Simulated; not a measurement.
# ScAuLi2, a composed functional: a self-consistent calculation at fixed positions

Program: an electronic-structure code (development build), plane waves with its own PAW datasets. The cell is a known structure type with other elements put in, then strained and with its atoms displaced. It was generated, and needn't be a real material.

## Input

Lengths are in Å, energies in eV and positions fractional. Keys for the starting density, mixing and convergence are left out.

```yaml
crystal:
  lattice:
    - [0.027647, 2.995044, 3.087245]
    - [3.12188, -0.053693, 3.168586]
    - [3.054102, 3.008605, 0.014086]
  atoms:
    - { symbol: Sc, position: [0.018635, 0.941675, 0.996104] }
    - { symbol: Au, position: [0.764115, 0.712318, 0.741631] }
    - { symbol: Li, position: [0.499544, 0.493001, 0.488666] }
    - { symbol: Li, position: [0.304756, 0.203446, 0.199434] }
kpoints:
  mp_grid: { grid: [4, 3, 3], shift: [0, 0, 0] }
magnetization:
  spin_polarized: false
scf:
  occupations: { method: fermi_dirac }
hamiltonian:
  pseudopotentials: { kind: paw }
  xc: { exchange: pbesol, correlation: pbesol, exx: { coeff: 0.08 } }
basis:
  ecutwfc: 420
```

## Result

The hybrid ran on the mesh above. Its free energy and density were then corrected to a 5×5×5 mesh, by adding the change that a PBEsol run showed between the two meshes.

- Free energy: -15540.7505 eV per cell, -3885.1876 eV per atom (its zero depends on the PAW datasets)
- Valence electrons: 36
- k-points at the start of the run: 19
- Spin: not polarised

Electrons near each atom are the smooth valence density's integral over a sphere (radii in Å: Sc 1.40, Au 1.40, Li 1.40). The spheres may overlap, only waves up to 11 Å⁻¹ are summed, and the values aren't ionic charges.

| Atom | Electrons |
|---|---|
| Sc 1 | 9.79 |
| Au 2 | 18.10 |
| Li 3 | 3.16 |
| Li 4 | 3.01 |

Long-wave Fourier components of the smooth valence density, as its integral over the cell times exp(-iG·r), in electrons:

| h k l | d, Å | Re | Im |
|---|---|---|---|
| 0 1 0 | 3.627 | 2.11 | 13.7 |
| 1 1 1 | 3.543 | 6.92 | -9.38 |
| 0 0 1 | 3.523 | 4.98 | 11.3 |
| 1 0 0 | 3.503 | 5.44 | 10.4 |
| 1 1 0 | 3.119 | -5.61 | 0.02 |
| 0 1 1 | 3.073 | -5.13 | -1.80 |
| 1 0 1 | 3.028 | -5.41 | 0.02 |
| 1 2 1 | 2.223 | 14.0 | 7.33 |
| 0 1 -1 | 2.196 | 15.3 | 2.94 |
| 1 -1 0 | 2.171 | 14.3 | -5.61 |
| 1 0 -1 | 2.156 | 15.0 | -2.79 |
| 2 1 1 | 2.150 | 15.2 | 1.64 |
| 1 1 2 | 2.143 | 14.6 | 4.40 |
| 1 2 0 | 1.903 | 3.70 | -2.42 |

This state isn't known to be the ground state.
